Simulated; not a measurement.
# Li4Be2Si2O8, r2SCAN: a self-consistent calculation at fixed positions

Program: an electronic-structure code (development build), plane waves with its own PAW datasets. The cell is disordered. It was generated, and needn't be a real material.

## Input

Lengths are in Å, energies in eV and positions fractional. Keys for the starting density, mixing and convergence are left out.

```yaml
crystal:
  lattice:
    - [5.086633, -0.740552, 0.49861]
    - [-0.230624, 5.177153, 0.213168]
    - [-0.405133, 0.1545, 5.41944]
  atoms:
    - { symbol: Li, position: [0.238739, 0.201105, 0.006853] }
    - { symbol: Li, position: [0.762699, 0.773462, 0.490559] }
    - { symbol: Li, position: [0.58096, 0.307484, 0.657466] }
    - { symbol: Li, position: [0.215846, 0.797028, 0.298707] }
    - { symbol: Be, position: [0.221147, 0.962594, 0.671735] }
    - { symbol: Be, position: [0.2711, 0.64484, 0.927499] }
    - { symbol: Si, position: [0.876858, 0.509647, 0.109444] }
    - { symbol: Si, position: [0.603526, 0.132228, 0.260225] }
    - { symbol: O, position: [0.969701, 0.527624, 0.709871] }
    - { symbol: O, position: [0.84821, 0.861898, 0.954824] }
    - { symbol: O, position: [0.371454, 0.618778, 0.602811] }
    - { symbol: O, position: [0.921767, 0.131976, 0.644086] }
    - { symbol: O, position: [0.538444, 0.952397, 0.885686] }
    - { symbol: O, position: [0.81977, 0.181332, 0.935461] }
    - { symbol: O, position: [0.983188, 0.119153, 0.315871] }
    - { symbol: O, position: [0.510763, 0.526715, 0.232652] }
kpoints:
  mp_grid: { grid: [4, 4, 4], shift: [0.5, 0.5, 0.0] }
magnetization:
  spin_polarized: false
scf:
  occupations: { method: fermi_dirac }
  lower_state_search: "off"
hamiltonian:
  pseudopotentials: { kind: paw }
  xc: r2scan
basis:
  ecutwfc: 500
```

## Result

- Free energy: -6813.8550 eV per cell, -425.8659 eV per atom (its zero depends on the PAW datasets)
- Energy extrapolated to zero smearing: -6813.7957 eV per cell
- Valence electrons: 72
- k-points at the start of the run: 32
- Spin: not polarised

Electrons near each atom are the smooth valence density's integral over a sphere (radii in Å: Li 1.40, Be 1.31, Si 1.40, O 0.95). The spheres may overlap, only waves up to 11 Å⁻¹ are summed, and the values aren't ionic charges.

| Atom | Electrons |
|---|---|
| Li 1 | 3.13 |
| Li 2 | 3.32 |
| Li 3 | 3.33 |
| Li 4 | 3.27 |
| Be 5 | 1.79 |
| Be 6 | 2.31 |
| Si 7 | 3.87 |
| Si 8 | 3.54 |
| O 9 | 5.51 |
| O 10 | 5.59 |
| O 11 | 5.59 |
| O 12 | 5.51 |
| O 13 | 5.61 |
| O 14 | 5.71 |
| O 15 | 5.59 |
| O 16 | 5.56 |

Long-wave Fourier components of the smooth valence density, as the integral over the cell of the density times exp(-iG·r), in electrons:

| h k l | d, Å | Re | Im |
|---|---|---|---|
| 0 0 1 | 5.420 | 3.80 | 6.68 |
| 0 1 0 | 5.084 | 4.18 | -1.35 |
| 1 0 0 | 5.074 | 5.11 | 10.6 |
| 1 -1 0 | 3.978 | 0.67 | 14.0 |
| 0 1 1 | 3.860 | 6.34 | -0.26 |
| 1 0 1 | 3.766 | -4.28 | 9.67 |
| 1 0 -1 | 3.645 | 2.80 | 2.63 |
| 0 1 -1 | 3.572 | 7.67 | -2.57 |
| 1 1 0 | 3.300 | 10.7 | -0.05 |
| 1 -1 -1 | 3.262 | 1.80 | 8.89 |
| 1 -1 1 | 3.155 | -5.76 | -11.9 |
| 1 1 1 | 2.912 | -11.2 | -3.29 |
| 1 1 -1 | 2.733 | -3.60 | 9.92 |
| 0 0 2 | 2.710 | -2.82 | 0.05 |

This state isn't known to be the ground state.
